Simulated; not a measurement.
# SrVHGa, HSE06: a self-consistent calculation at fixed positions

Program: an electronic-structure code (development build), plane waves with its own PAW datasets. The cell is a known structure type with other elements put in, at an estimated volume. It was generated, and needn't be a real material.

## Input

Lengths are in Å, energies in eV and positions fractional. Keys for the starting density, mixing and convergence are left out.

```yaml
crystal:
  lattice:
    - [4.197037, 0.0, 0.0]
    - [-2.098518, 3.634745, 0.0]
    - [0.0, 0.0, 4.86017]
  atoms:
    - { symbol: Sr, position: [0.0, 0.0, 0.0] }
    - { symbol: V, position: [0.3333, 0.6667, 0.4521], spin: 2.0 }
    - { symbol: H, position: [0.6667, 0.3333, 0.9366] }
    - { symbol: Ga, position: [0.6667, 0.3333, 0.6006] }
kpoints:
  mp_grid: { grid: [5, 5, 4], shift: [0, 0, 0] }
magnetization:
  spin_polarized: true
scf:
  occupations: { method: methfessel_paxton, width: 0.1474 }
hamiltonian:
  pseudopotentials: { kind: paw }
  xc: hse06
basis:
  ecutwfc: 420
```

## Result

- Free energy: -10256.2641 eV per cell, -2564.0660 eV per atom (its zero depends on the PAW datasets)
- Energy extrapolated to zero smearing: -10256.2646 eV per cell
- Valence electrons: 37
- k-points at the start of the run: 33
- Spin: collinear
- Total spin moment of the cell: about 3.8 μB

Electrons near each atom are the smooth valence density's integral over a sphere (radii in Å: Sr 1.40, V 1.40, H 0.66, Ga 1.40). The spheres may overlap, only waves up to 11 Å⁻¹ are summed, and the values aren't ionic charges. The spin moments are the program's own, from other spheres that don't overlap.

| Atom | Electrons | Spin moment, μB |
|---|---|---|
| Sr 1 | 8.12 | 0.05 |
| V 2 | 12.06 | 2.67 |
| H 3 | 0.70 | 0.02 |
| Ga 4 | 12.43 | 0.01 |

Long-wave Fourier components of the smooth valence density, as its integral over the cell times exp(-iG·r), in electrons:

| h k l | d, Å | Re | Im |
|---|---|---|---|
| 0 0 1 | 4.860 | -11.5 | 3.78 |
| 0 1 0 | 3.635 | -4.46 | -1.21 |
| 1 0 0 | 3.635 | -4.46 | 1.21 |
| 1 -1 0 | 3.635 | -4.47 | -1.20 |
| 0 1 1 | 2.911 | 18.5 | -2.58 |
| 0 1 -1 | 2.911 | 4.70 | 0.49 |
| 1 0 1 | 2.911 | 4.70 | -0.49 |
| 1 0 -1 | 2.911 | 18.5 | 2.58 |
| 1 -1 1 | 2.911 | 18.5 | -2.59 |
| 1 -1 -1 | 2.911 | 4.72 | 0.48 |
| 0 0 2 | 2.430 | 12.3 | -3.22 |
| 1 1 0 | 2.099 | 16.4 | 0.00 |
| 1 -2 0 | 2.099 | 16.4 | 0.00 |
| 2 -1 0 | 2.099 | 16.4 | 0.00 |

This state isn't known to be the ground state.
